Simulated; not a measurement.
# As8Co4, a composed functional: a self-consistent calculation at fixed positions

Program: an electronic-structure code (development build), plane waves with its own PAW datasets. The cell is a known structure type with other elements put in, then strained and with its atoms displaced. It was generated, and needn't be a real material.

## Input

Lengths are in Å, energies in eV and positions fractional. Keys for the starting density, mixing and convergence are left out.

```yaml
crystal:
  lattice:
    - [6.161963, -0.032428, -0.053691]
    - [-0.032416, 5.782068, 0.035868]
    - [-2.654426, 0.046675, 5.436373]
  atoms:
    - { symbol: As, position: [0.308351, 0.424781, 0.181431] }
    - { symbol: As, position: [0.680532, 0.904288, 0.341703] }
    - { symbol: As, position: [0.652955, 0.624706, 0.796929] }
    - { symbol: As, position: [0.301913, 0.156002, 0.638906] }
    - { symbol: Co, position: [0.280413, 0.016341, 0.244402] }
    - { symbol: Co, position: [0.709111, 0.482927, 0.213136] }
    - { symbol: Co, position: [0.719063, 0.964835, 0.717322] }
    - { symbol: Co, position: [0.288195, 0.514314, 0.788463] }
    - { symbol: As, position: [0.200154, 0.590568, 0.40805] }
    - { symbol: As, position: [0.877859, 0.133292, 0.194428] }
    - { symbol: As, position: [0.857515, 0.344748, 0.65763] }
    - { symbol: As, position: [0.158405, 0.889846, 0.877246] }
kpoints:
  mp_grid: { grid: [3, 3, 4], shift: [0.0, 0.5, 0.0] }
magnetization:
  spin_polarized: false
scf:
  occupations: { method: fermi_dirac }
  lower_state_search: "off"
hamiltonian:
  pseudopotentials: { kind: paw }
  xc: { exchange: { slater: 0.23, pbe: 0.77 }, correlation: pbe }
basis:
  ecutwfc: 420
```

## Result

- Free energy: -59048.3225 eV per cell, -4920.6935 eV per atom (its zero depends on the PAW datasets)
- Energy extrapolated to zero smearing: -59048.2439 eV per cell
- Valence electrons: 188
- k-points at the start of the run: 19
- Spin: not polarised

Electrons near each atom are the smooth valence density's integral over a sphere (radii in Å: As 1.40, Co 1.39). The spheres may overlap, only waves up to 11 Å⁻¹ are summed, and the values aren't ionic charges.

| Atom | Electrons |
|---|---|
| As 1 | 14.60 |
| As 2 | 14.40 |
| As 3 | 14.47 |
| As 4 | 14.17 |
| Co 5 | 17.10 |
| Co 6 | 16.77 |
| Co 7 | 17.21 |
| Co 8 | 17.32 |
| As 9 | 14.64 |
| As 10 | 14.30 |
| As 11 | 14.08 |
| As 12 | 14.27 |

Long-wave Fourier components of the smooth valence density, as its integral over the cell times exp(-iG·r), in electrons:

| h k l | d, Å | Re | Im |
|---|---|---|---|
| 0 1 0 | 5.782 | -2.69 | -3.80 |
| 1 0 0 | 5.514 | -6.69 | -6.15 |
| 0 0 1 | 5.413 | -5.82 | -0.05 |
| 1 0 -1 | 5.191 | 2.65 | -3.73 |
| 1 -1 0 | 3.999 | 10.2 | 16.4 |
| 1 1 0 | 3.981 | 4.42 | -1.59 |
| 0 1 1 | 3.975 | -12.9 | 1.11 |
| 0 1 -1 | 3.928 | 4.66 | 7.66 |
| 1 -1 -1 | 3.893 | 22.3 | -15.1 |
| 1 1 -1 | 3.833 | 28.5 | -3.94 |
| 1 0 1 | 3.212 | -1.10 | -3.94 |
| 2 0 -1 | 3.073 | 0.41 | -4.41 |
| 1 0 -2 | 3.021 | -1.70 | -12.2 |
| 0 2 0 | 2.891 | 54.2 | 1.59 |

This state isn't known to be the ground state.
